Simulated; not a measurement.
# YbCaNd, ωPBEh: a self-consistent calculation at fixed positions

Program: an electronic-structure code (development build), plane waves with its own PAW datasets. The cell is a known structure type with other elements put in, at an estimated volume. It was generated, and needn't be a real material.

## Input

Lengths are in Å, energies in eV and positions fractional. Keys for the starting density, mixing and convergence are left out.

```yaml
crystal:
  lattice:
    - [0.0, 5.73910226, 0.0]
    - [5.73910226, 0.0, 0.0]
    - [2.86955163, 2.86955163, -6.04078538]
  atoms:
    - { symbol: Yb, position: [0.0, 0.0, 0.0], spin: 1.0 }
    - { symbol: Ca, position: [0.25, 0.75, 0.5] }
    - { symbol: Nd, position: [0.5, 0.5, 0.0], spin: 3.0 }
kpoints:
  mp_grid: { grid: [2, 2, 2], shift: [0, 0, 0] }
magnetization:
  spin_polarized: true
scf:
  occupations: { method: fermi_dirac }
hamiltonian:
  pseudopotentials: { kind: paw }
  xc: wpbeh
basis:
  ecutwfc: 420
```

## Result

The hybrid ran on the mesh above. Its free energy and density were then corrected to a 4×4×3 mesh, by adding the change that a PBE run showed between the two meshes.

- Free energy: -22930.0608 eV per cell, -7643.3536 eV per atom (its zero depends on the PAW datasets)
- Valence electrons: 48
- Spin: collinear
- Total spin moment of the cell: about 5.4 μB

Electrons near each atom are the smooth valence density's integral over a sphere (radii in Å: Yb 1.40, Ca 1.40, Nd 1.40). The spheres may overlap, only waves up to 11 Å⁻¹ are summed, and the values aren't ionic charges. The spin moments are the program's own, from other spheres that don't overlap.

| Atom | Electrons | Spin moment, μB |
|---|---|---|
| Yb 1 | 21.97 | 0.18 |
| Ca 2 | 8.22 | 0.24 |
| Nd 3 | 11.56 | 4.21 |

Long-wave Fourier components of the smooth valence density, as its integral over the cell times exp(-iG·r), in electrons:

| h k l | d, Å | Re | Im |
|---|---|---|---|
| 0 0 1 | 6.041 | 24.3 | 0.00 |
| 0 1 1 | 5.184 | 10.2 | -7.62 |
| 1 0 1 | 5.184 | 10.2 | 7.62 |
| 0 1 0 | 5.184 | 10.2 | 7.62 |
| 1 0 0 | 5.184 | 10.2 | -7.62 |
| 1 1 1 | 4.058 | 20.9 | 0.00 |
| 1 -1 0 | 4.058 | 20.9 | 0.00 |
| 1 1 2 | 3.369 | 31.1 | 0.01 |
| 1 1 0 | 3.369 | 31.1 | -0.01 |
| 1 -1 1 | 3.369 | 31.1 | 0.01 |
| 1 -1 -1 | 3.369 | 31.1 | -0.01 |
| 0 1 2 | 3.297 | 9.90 | 5.69 |
| 1 0 2 | 3.297 | 9.90 | -5.70 |
| 0 1 -1 | 3.297 | 9.89 | -5.69 |

This state isn't known to be the ground state. A hybrid can settle in a wrong state on a partly filled d or f shell, so these values are doubtful.
